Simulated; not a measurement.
# H4V2C4, a composed functional: a self-consistent calculation at fixed positions

Program: an electronic-structure code (development build), plane waves with its own PAW datasets. The cell is a known structure type with other elements put in, then strained and with its atoms displaced. It was generated, and needn't be a real material.

## Input

Lengths are in Å, energies in eV and positions fractional. Keys for the starting density, mixing and convergence are left out.

```yaml
crystal:
  lattice:
    - [2.667128, 0.057524, -0.06433]
    - [1.240002, -4.230058, -0.046485]
    - [0.157759, -0.021592, -6.332911]
  atoms:
    - { symbol: H, position: [0.168722, 0.71967, 0.926434] }
    - { symbol: H, position: [0.841996, 0.290347, 0.420258] }
    - { symbol: H, position: [0.868987, 0.326823, 0.055589] }
    - { symbol: H, position: [0.098806, 0.72813, 0.57607] }
    - { symbol: V, position: [0.371346, 0.195218, 0.754593] }
    - { symbol: V, position: [0.562159, 0.817357, 0.209538] }
    - { symbol: C, position: [0.736059, 0.495987, 0.753696] }
    - { symbol: C, position: [0.300353, 0.506748, 0.245948] }
    - { symbol: C, position: [0.525438, 0.011743, 0.005847] }
    - { symbol: C, position: [0.477999, 0.018263, 0.506379] }
kpoints:
  mp_grid: { grid: [7, 4, 3], shift: [0.0, 0.5, 0.5] }
magnetization:
  spin_polarized: false
scf:
  occupations: { method: methfessel_paxton, width: 0.0202 }
  lower_state_search: "off"
hamiltonian:
  pseudopotentials: { kind: paw }
  xc: { exchange: b88, correlation: pbe }
basis:
  ecutwfc: 420
```

## Result

- Free energy: -6888.4393 eV per cell, -688.8439 eV per atom (its zero depends on the PAW datasets)
- Energy extrapolated to zero smearing: -6888.4394 eV per cell
- Valence electrons: 46
- k-points at the start of the run: 42
- Spin: not polarised

Electrons near each atom are the smooth valence density's integral over a sphere (radii in Å: H 0.66, V 1.40, C 1.06). The spheres may overlap, only waves up to 11 Å⁻¹ are summed, and the values aren't ionic charges.

| Atom | Electrons |
|---|---|
| H 1 | 0.47 |
| H 2 | 0.47 |
| H 3 | 0.47 |
| H 4 | 0.46 |
| V 5 | 14.04 |
| V 6 | 14.18 |
| C 7 | 3.77 |
| C 8 | 3.79 |
| C 9 | 4.54 |
| C 10 | 3.77 |

Long-wave Fourier components of the smooth valence density, as its integral over the cell times exp(-iG·r), in electrons:

| h k l | d, Å | Re | Im |
|---|---|---|---|
| 0 0 1 | 6.327 | 3.48 | 0.45 |
| 0 1 0 | 4.256 | 6.82 | -0.72 |
| 0 1 1 | 3.545 | 17.0 | 1.51 |
| 0 1 -1 | 3.518 | -15.3 | 2.50 |
| 0 0 2 | 3.164 | -14.7 | -4.07 |
| 1 0 0 | 2.574 | -15.6 | -2.33 |
| 0 1 2 | 2.549 | 6.09 | -1.01 |
| 0 1 -2 | 2.529 | -1.49 | 2.31 |
| 1 1 0 | 2.510 | -13.8 | -1.82 |
| 1 0 1 | 2.422 | 2.98 | 2.86 |
| 1 1 1 | 2.373 | -6.28 | -2.68 |
| 1 0 -1 | 2.347 | -6.76 | -0.98 |
| 1 1 -1 | 2.295 | 3.29 | 0.91 |
| 0 2 0 | 2.128 | -4.61 | 0.39 |

This state isn't known to be the ground state.
